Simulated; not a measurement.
# Li2PbCd, a composed functional: a self-consistent calculation at fixed positions

Program: an electronic-structure code (development build), plane waves with its own PAW datasets. The cell matches entry 1524769 of the Crystallography Open Database, at 1.017 times its volume per atom.

## Input

Lengths are in Å, energies in eV and positions fractional. Keys for the starting density, mixing and convergence are left out.

```yaml
crystal:
  lattice:
    - [0.0, 3.43780045, 3.43780045]
    - [3.43780045, 0.0, 3.43780045]
    - [3.43780045, 3.43780045, 0.0]
  atoms:
    - { symbol: Li, position: [0.25, 0.25, 0.25] }
    - { symbol: Pb, position: [0.0, 0.0, 0.0] }
    - { symbol: Cd, position: [0.75, 0.75, 0.75] }
    - { symbol: Li, position: [0.5, 0.5, 0.5] }
kpoints:
  mp_grid: { grid: [5, 5, 5], shift: [0.0, 0.0, 0.0] }
magnetization:
  spin_polarized: false
scf:
  occupations: { method: cold, width: 0.1063 }
  lower_state_search: "off"
hamiltonian:
  pseudopotentials: { kind: paw }
  xc: { exchange: rpbe, correlation: lda }
basis:
  ecutwfc: 420
```

## Result

- Free energy: -20752.5245 eV per cell, -5188.1311 eV per atom (its zero depends on the PAW datasets)
- Energy extrapolated to zero smearing: -20752.5241 eV per cell
- Valence electrons: 40
- k-points at the start of the run: 10
- Spin: not polarised

Electrons near each atom are the smooth valence density's integral over a sphere (radii in Å: Li 1.40, Pb 1.40, Cd 1.40). The spheres may overlap, only waves up to 11 Å⁻¹ are summed, and the values aren't ionic charges.

| Atom | Electrons |
|---|---|
| Li 1 | 2.56 |
| Pb 2 | 12.21 |
| Cd 3 | 18.81 |
| Li 4 | 2.50 |

Long-wave Fourier components of the smooth valence density, as its integral over the cell times exp(-iG·r), in electrons:

| h k l | d, Å | Re | Im |
|---|---|---|---|
| 0 0 1 | 3.970 | 7.54 | 13.6 |
| 0 1 0 | 3.970 | 7.54 | 13.6 |
| 1 0 0 | 3.970 | 7.54 | 13.6 |
| 1 1 1 | 3.970 | 7.54 | -13.6 |
| 0 1 1 | 3.438 | -6.08 | 0.00 |
| 1 0 1 | 3.438 | -6.08 | 0.00 |
| 1 1 0 | 3.438 | -6.08 | 0.00 |
| 0 1 -1 | 2.431 | 20.4 | 0.00 |
| 1 0 -1 | 2.431 | 20.4 | 0.00 |
| 1 1 2 | 2.431 | 20.4 | 0.00 |
| 1 -1 0 | 2.431 | 20.4 | 0.00 |
| 1 2 1 | 2.431 | 20.4 | 0.00 |
| 2 1 1 | 2.431 | 20.4 | 0.00 |
| 0 1 2 | 2.073 | 2.95 | -8.11 |

This state isn't known to be the ground state.
